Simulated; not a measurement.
# C6Sc2Al6, r2SCAN: a self-consistent calculation at fixed positions

Program: an electronic-structure code (development build), plane waves with its own PAW datasets. The cell is a slab in vacuum. It was generated, and needn't be a real material.

## Input

Lengths are in Å, energies in eV and positions fractional. Keys for the starting density, mixing and convergence are left out.

```yaml
crystal:
  lattice:
    - [16.653125, 0.0, 0.0]
    - [-0.344774, -3.226157, 0.0]
    - [0.0, 0.0, 19.63935409]
  atoms:
    - { symbol: C, position: [0.2614, 0.500011, 0.454047] }
    - { symbol: C, position: [0.74807, 0.396127, 0.43280446] }
    - { symbol: C, position: [0.61084, 0.239517, 0.56719554] }
    - { symbol: C, position: [0.123778, 0.049254, 0.53069869] }
    - { symbol: C, position: [0.916607, 0.384338, 0.50842415] }
    - { symbol: C, position: [0.427686, 0.143827, 0.48951665] }
    - { symbol: Sc, position: [0.005615, 0.9675, 0.44028306] }
    - { symbol: Sc, position: [0.50968, 0.7069, 0.5133145] }
    - { symbol: Al, position: [0.130337, 0.477185, 0.47669963] }
    - { symbol: Al, position: [0.639694, 0.346239, 0.45622423] }
    - { symbol: Al, position: [0.368019, 0.615875, 0.44750571] }
    - { symbol: Al, position: [0.903935, 0.904131, 0.56154011] }
    - { symbol: Al, position: [0.779283, 0.363182, 0.51677624] }
    - { symbol: Al, position: [0.254195, 0.028951, 0.50073283] }
kpoints:
  mp_grid: { grid: [1, 6, 1], shift: [0.5, 0.5, 0.0] }
magnetization:
  spin_polarized: false
scf:
  occupations: { method: fermi_dirac }
  lower_state_search: "off"
hamiltonian:
  pseudopotentials: { kind: paw }
  xc: r2scan
efield:
  axis: 3
  dipole_correction: true
basis:
  ecutwfc: 500
```

## Result

- Free energy: -9014.6380 eV per cell, -643.9027 eV per atom (its zero depends on the PAW datasets)
- Energy extrapolated to zero smearing: -9014.4835 eV per cell
- Valence electrons: 64
- k-points at the start of the run: 3
- Spin: not polarised

Electrons near each atom are the smooth valence density's integral over a sphere (radii in Å: C 1.06, Sc 1.40, Al 1.40). The spheres may overlap, only waves up to 11 Å⁻¹ are summed, and the values aren't ionic charges.

| Atom | Electrons |
|---|---|
| C 1 | 4.09 |
| C 2 | 3.65 |
| C 3 | 3.18 |
| C 4 | 3.67 |
| C 5 | 3.73 |
| C 6 | 3.77 |
| Sc 7 | 9.43 |
| Sc 8 | 9.73 |
| Al 9 | 2.93 |
| Al 10 | 2.39 |
| Al 11 | 2.85 |
| Al 12 | 2.47 |
| Al 13 | 2.53 |
| Al 14 | 2.88 |

Long-wave Fourier components of the smooth valence density, as its integral over the cell times exp(-iG·r), in electrons:

| h k l | d, Å | Re | Im |
|---|---|---|---|
| 0 0 1 | 19.639 | -60.4 | -4.17 |
| 1 0 0 | 16.559 | 0.27 | -0.11 |
| 1 0 1 | 12.659 | -1.43 | -2.64 |
| 1 0 -1 | 12.659 | 1.80 | 3.75 |
| 0 0 2 | 9.820 | 50.8 | 7.35 |
| 1 0 2 | 8.446 | 1.43 | 4.11 |
| 1 0 -2 | 8.446 | -4.30 | -7.48 |
| 2 0 0 | 8.279 | 12.4 | -2.09 |
| 2 0 1 | 7.629 | -10.9 | 2.33 |
| 2 0 -1 | 7.629 | -13.3 | 1.15 |
| 0 0 3 | 6.546 | -37.8 | -8.88 |
| 2 0 2 | 6.330 | 8.95 | -1.82 |
| 2 0 -2 | 6.330 | 13.6 | 0.26 |
| 1 0 3 | 6.088 | -0.37 | -4.38 |

This state isn't known to be the ground state.
